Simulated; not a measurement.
# O10Na2V4, PBE +U: a self-consistent calculation at fixed positions

Program: an electronic-structure code (development build), plane waves with its own PAW datasets. The cell matches entry 1542198 of the Crystallography Open Database, at 0.995 times its volume per atom.

## Input

Lengths are in Å, energies in eV and positions fractional. Keys for the starting density, mixing and convergence are left out.

```yaml
crystal:
  lattice:
    - [11.30929271, 0.0, 0.0]
    - [0.0, 3.60571677, 0.0]
    - [0.0, 0.0, 4.78266585]
  atoms:
    - { symbol: O, position: [0.177, 0.0, 0.47] }
    - { symbol: O, position: [0.677, 0.5, 0.53] }
    - { symbol: Na, position: [0.465, 0.0, 0.44] }
    - { symbol: Na, position: [0.965, 0.5, 0.56] }
    - { symbol: O, position: [0.83, 0.0, 0.406] }
    - { symbol: O, position: [0.33, 0.5, 0.594] }
    - { symbol: O, position: [0.998, 0.0, 0.005] }
    - { symbol: O, position: [0.498, 0.5, 0.995] }
    - { symbol: O, position: [0.315, 0.0, 0.021] }
    - { symbol: O, position: [0.815, 0.5, 0.979] }
    - { symbol: V, position: [0.1614, 0.0, 0.119] }
    - { symbol: V, position: [0.6614, 0.5, 0.881] }
    - { symbol: O, position: [0.676, 0.0, 0.06] }
    - { symbol: O, position: [0.176, 0.5, 0.94] }
    - { symbol: V, position: [0.8537, 0.0, 0.0945] }
    - { symbol: V, position: [0.3537, 0.5, 0.9055] }
kpoints:
  mp_grid: { grid: [2, 5, 4], shift: [0.5, 0.0, 0.5] }
magnetization:
  spin_polarized: true
scf:
  occupations: { method: cold, width: 0.1623 }
hamiltonian:
  pseudopotentials: { kind: paw }
  xc: pbe
  hubbard:
    projectors: all-electron-ortho-atomic
    sites: [{ species: V, l: d, u_eff: 5.28 }]
basis:
  ecutwfc: 420
```

## Result

- Free energy: -20284.3292 eV per cell, -1267.7706 eV per atom (its zero depends on the PAW datasets)
- Energy extrapolated to zero smearing: -20284.3292 eV per cell
- Valence electrons: 130
- k-points at the start of the run: 6
- Spin: collinear
- Total spin moment of the cell: about 2.0 μB

Electrons near each atom are the smooth valence density's integral over a sphere (radii in Å: O 0.95, Na 1.40, V 1.40). The spheres may overlap, only waves up to 11 Å⁻¹ are summed, and the values aren't ionic charges. The spin moments are the program's own, from other spheres that don't overlap.

| Atom | Electrons | Spin moment, μB |
|---|---|---|
| O 1 | 5.65 | -0.12 |
| O 2 | 5.65 | -0.12 |
| Na 3 | 8.20 | 0.00 |
| Na 4 | 8.20 | 0.00 |
| O 5 | 5.87 | -0.01 |
| O 6 | 5.87 | -0.01 |
| O 7 | 5.81 | -0.04 |
| O 8 | 5.81 | -0.04 |
| O 9 | 5.85 | -0.01 |
| O 10 | 5.85 | -0.01 |
| V 11 | 13.70 | 0.76 |
| V 12 | 13.70 | 0.76 |
| O 13 | 5.71 | -0.02 |
| O 14 | 5.71 | -0.02 |
| V 15 | 14.90 | 0.05 |
| V 16 | 14.90 | 0.05 |

Long-wave Fourier components of the smooth valence density, as its integral over the cell times exp(-iG·r), in electrons:

| h k l | d, Å | Re | Im |
|---|---|---|---|
| 2 0 0 | 5.655 | -17.2 | 7.90 |
| 0 0 1 | 4.783 | 30.2 | 0.00 |
| 1 0 1 | 4.405 | 1.69 | -10.3 |
| 1 0 -1 | 4.405 | -1.69 | 10.3 |
| 2 0 1 | 3.652 | -13.8 | -2.16 |
| 2 0 -1 | 3.652 | -13.8 | -2.16 |
| 1 1 0 | 3.435 | 16.9 | -4.39 |
| 1 -1 0 | 3.435 | 16.9 | -4.39 |
| 3 0 1 | 2.961 | -0.81 | 25.3 |
| 3 0 -1 | 2.961 | 0.81 | -25.3 |
| 0 1 1 | 2.879 | 0.00 | -35.9 |
| 0 1 -1 | 2.879 | 0.00 | 35.9 |
| 4 0 0 | 2.827 | -15.0 | 15.3 |
| 1 1 1 | 2.790 | 19.9 | 3.95 |

This state isn't known to be the ground state.
